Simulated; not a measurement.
# NiSnF6, a composed functional +U: a self-consistent calculation at fixed positions

Program: an electronic-structure code (development build), plane waves with its own PAW datasets. The cell is a slab in vacuum. It was generated, and needn't be a real material.

## Input

Lengths are in Å, energies in eV and positions fractional. Keys for the starting density, mixing and convergence are left out.

```yaml
crystal:
  lattice:
    - [5.364602, 0.0, 0.0]
    - [2.499139, -4.531828, 0.0]
    - [0.0, 0.0, 11.925552]
  atoms:
    - { symbol: Ni, position: [0.38848, 0.364567, 0.143856] }
    - { symbol: Sn, position: [0.736729, 0.683481, 0.308463] }
    - { symbol: F, position: [0.164538, 0.865138, 0.110997] }
    - { symbol: F, position: [0.974322, 0.872254, 0.315693] }
    - { symbol: F, position: [0.046512, 0.321907, 0.245288] }
    - { symbol: F, position: [0.627085, 0.83821, 0.157608] }
    - { symbol: F, position: [0.500604, 0.493601, 0.299891] }
    - { symbol: F, position: [0.730934, 0.388757, 0.022102] }
kpoints:
  mp_grid: { grid: [4, 4, 1], shift: [0.0, 0.0, 0.0] }
magnetization:
  spin_polarized: true
scf:
  occupations: { method: fermi_dirac, width: 0.1007 }
hamiltonian:
  pseudopotentials: { kind: paw }
  xc: { exchange: { pbe: 0.16, rpbe: 0.84 }, correlation: pbesol }
  hubbard:
    projectors: all-electron-ortho-atomic
    sites: [{ species: Ni, l: d, u_eff: 1.45 }]
basis:
  ecutwfc: 420
```

## Result

- Free energy: -16753.1893 eV per cell, -2094.1487 eV per atom (its zero depends on the PAW datasets)
- Energy extrapolated to zero smearing: -16753.1101 eV per cell
- Valence electrons: 74
- k-points at the start of the run: 10
- Spin: collinear
- Total spin moment of the cell: about 2.0 μB

Electrons near each atom are the smooth valence density's integral over a sphere (radii in Å: Ni 1.38, Sn 1.40, F 0.96). The spheres may overlap, only waves up to 11 Å⁻¹ are summed, and the values aren't ionic charges. The spin moments are the program's own, from other spheres that don't overlap.

| Atom | Electrons | Spin moment, μB |
|---|---|---|
| Ni 1 | 16.53 | 1.63 |
| Sn 2 | 12.70 | -0.05 |
| F 3 | 6.49 | 0.38 |
| F 4 | 6.67 | -0.09 |
| F 5 | 6.71 | 0.00 |
| F 6 | 6.69 | 0.01 |
| F 7 | 6.71 | -0.03 |
| F 8 | 6.45 | 0.45 |

Eigenvalues of the Hubbard occupation matrices (spin up; spin down):

- Ni 1 3d: 0.99 1.00 1.00 1.00 1.00; 0.13 0.20 0.99 1.00 1.00

Long-wave Fourier components of the smooth valence density, as the integral over the cell of the density times exp(-iG·r), in electrons:

| h k l | d, Å | Re | Im |
|---|---|---|---|
| 0 0 1 | 11.926 | 17.5 | -57.0 |
| 0 0 2 | 5.963 | -24.0 | -14.1 |
| 1 0 0 | 4.698 | -8.46 | 5.20 |
| 1 1 0 | 4.534 | 1.80 | 4.27 |
| 0 1 0 | 4.532 | -16.2 | 2.72 |
| 1 0 1 | 4.371 | -5.85 | 0.23 |
| 1 0 -1 | 4.371 | -9.96 | -11.4 |
| 1 1 1 | 4.238 | 11.0 | 6.26 |
| 1 1 -1 | 4.238 | 0.52 | -0.62 |
| 0 1 1 | 4.236 | 0.51 | 1.92 |
| 0 1 -1 | 4.236 | -9.18 | -21.1 |
| 0 0 3 | 3.975 | 1.92 | 1.16 |
| 1 0 2 | 3.690 | -15.8 | 11.2 |
| 1 0 -2 | 3.690 | 15.4 | -12.2 |

This state isn't known to be the ground state.
